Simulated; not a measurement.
# MnPdSb, PBE: a self-consistent calculation at fixed positions

Program: an electronic-structure code (development build), plane waves with its own PAW datasets. The cell is a known structure type with other elements put in, at an estimated volume. It was generated, and needn't be a real material.

## Input

Lengths are in Å, energies in eV and positions fractional. Keys for the starting density, mixing and convergence are left out.

```yaml
crystal:
  lattice:
    - [0.0, 3.138373, 3.138373]
    - [3.138373, 0.0, 3.138373]
    - [3.138373, 3.138373, 0.0]
  atoms:
    - { symbol: Mn, position: [0.5, 0.5, 0.5] }
    - { symbol: Pd, position: [0.25, 0.25, 0.25] }
    - { symbol: Sb, position: [0.0, 0.0, 0.0] }
kpoints:
  mp_grid: { grid: [5, 5, 5], shift: [0.0, 0.0, 0.0] }
magnetization:
  spin_polarized: false
scf:
  occupations: { method: fermi_dirac }
  lower_state_search: "off"
hamiltonian:
  pseudopotentials: { kind: paw }
  xc: pbe
basis:
  ecutwfc: 420
```

## Result

- Free energy: -17354.7730 eV per cell, -5784.9243 eV per atom (its zero depends on the PAW datasets)
- Energy extrapolated to zero smearing: -17354.6142 eV per cell
- Valence electrons: 48
- k-points at the start of the run: 10
- Spin: not polarised

Electrons near each atom are the smooth valence density's integral over a sphere (radii in Å: Mn 1.40, Pd 1.40, Sb 1.40). The spheres may overlap, only waves up to 11 Å⁻¹ are summed, and the values aren't ionic charges.

| Atom | Electrons |
|---|---|
| Mn 1 | 14.12 |
| Pd 2 | 17.43 |
| Sb 3 | 13.10 |

Long-wave Fourier components of the smooth valence density, as its integral over the cell times exp(-iG·r), in electrons:

| h k l | d, Å | Re | Im |
|---|---|---|---|
| 0 0 1 | 3.624 | -1.32 | -13.2 |
| 0 1 0 | 3.624 | -1.32 | -13.2 |
| 1 0 0 | 3.624 | -1.32 | -13.2 |
| 1 1 1 | 3.624 | -1.32 | 13.2 |
| 0 1 1 | 3.138 | 7.76 | 0.00 |
| 1 0 1 | 3.138 | 7.76 | 0.00 |
| 1 1 0 | 3.138 | 7.76 | 0.00 |
| 0 1 -1 | 2.219 | 23.4 | 0.00 |
| 1 0 -1 | 2.219 | 23.4 | 0.00 |
| 1 1 2 | 2.219 | 23.4 | 0.00 |
| 1 2 1 | 2.219 | 23.4 | 0.00 |
| 1 -1 0 | 2.219 | 23.4 | 0.00 |
| 2 1 1 | 2.219 | 23.4 | 0.00 |
| 0 1 2 | 1.893 | -1.66 | 6.67 |

This state isn't known to be the ground state.
